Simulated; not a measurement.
# Cd4Tl4Zr4, r2SCAN: a self-consistent calculation at fixed positions

Program: an electronic-structure code (development build), plane waves with its own PAW datasets. The cell is a known structure type with other elements put in, then strained and with its atoms displaced. It was generated, and needn't be a real material.

## Input

Lengths are in Å, energies in eV and positions fractional. Keys for the starting density, mixing and convergence are left out.

```yaml
crystal:
  lattice:
    - [8.245698, 0.340092, 0.00302]
    - [0.203174, 4.271951, 0.034806]
    - [0.003145, 0.060663, 8.38959]
  atoms:
    - { symbol: Cd, position: [0.838448, 0.76056, 0.409699] }
    - { symbol: Cd, position: [0.653984, 0.240114, 0.914723] }
    - { symbol: Cd, position: [0.339014, 0.746668, 0.087993] }
    - { symbol: Cd, position: [0.158145, 0.255815, 0.589702] }
    - { symbol: Tl, position: [0.492708, 0.751658, 0.672319] }
    - { symbol: Tl, position: [0.004107, 0.256469, 0.166037] }
    - { symbol: Tl, position: [0.999982, 0.748536, 0.821872] }
    - { symbol: Tl, position: [0.496338, 0.246451, 0.325752] }
    - { symbol: Zr, position: [0.691556, 0.743065, 0.097463] }
    - { symbol: Zr, position: [0.803583, 0.220575, 0.589129] }
    - { symbol: Zr, position: [0.192286, 0.747582, 0.400692] }
    - { symbol: Zr, position: [0.304466, 0.234515, 0.896263] }
kpoints:
  mp_grid: { grid: [3, 4, 2], shift: [0.0, 0.0, 0.5] }
magnetization:
  spin_polarized: false
scf:
  occupations: { method: fermi_dirac, width: 0.0288 }
  lower_state_search: "off"
hamiltonian:
  pseudopotentials: { kind: paw }
  xc: r2scan
basis:
  ecutwfc: 500
```

## Result

- Free energy: -95681.3574 eV per cell, -7973.4464 eV per atom (its zero depends on the PAW datasets)
- Energy extrapolated to zero smearing: -95681.3416 eV per cell
- Valence electrons: 180
- k-points at the start of the run: 12
- Spin: not polarised

Electrons near each atom are the smooth valence density's integral over a sphere (radii in Å: Cd 1.40, Tl 1.40, Zr 1.40). The spheres may overlap, only waves up to 11 Å⁻¹ are summed, and the values aren't ionic charges.

| Atom | Electrons |
|---|---|
| Cd 1 | 19.08 |
| Cd 2 | 19.04 |
| Cd 3 | 19.03 |
| Cd 4 | 19.05 |
| Tl 5 | 11.31 |
| Tl 6 | 11.30 |
| Tl 7 | 11.31 |
| Tl 8 | 11.31 |
| Zr 9 | 9.97 |
| Zr 10 | 9.98 |
| Zr 11 | 9.95 |
| Zr 12 | 9.97 |

Long-wave Fourier components of the smooth valence density, as its integral over the cell times exp(-iG·r), in electrons:

| h k l | d, Å | Re | Im |
|---|---|---|---|
| 0 0 1 | 8.389 | 0.08 | -0.20 |
| 1 0 0 | 8.220 | -0.55 | -1.35 |
| 1 0 -1 | 5.872 | -24.9 | -0.55 |
| 1 0 1 | 5.870 | -22.4 | -0.30 |
| 0 1 0 | 4.260 | 2.82 | 0.17 |
| 0 0 2 | 4.194 | 18.8 | -0.52 |
| 2 0 0 | 4.110 | -13.9 | -0.68 |
| 1 1 0 | 3.927 | -0.92 | 3.20 |
| 0 1 1 | 3.822 | 17.9 | 0.98 |
| 0 1 -1 | 3.775 | -19.7 | -1.73 |
| 1 0 -2 | 3.737 | 20.4 | 2.79 |
| 1 0 2 | 3.736 | -20.8 | 1.18 |
| 2 0 -1 | 3.691 | -16.6 | -2.48 |
| 2 0 1 | 3.690 | 18.7 | -0.18 |

This state isn't known to be the ground state.
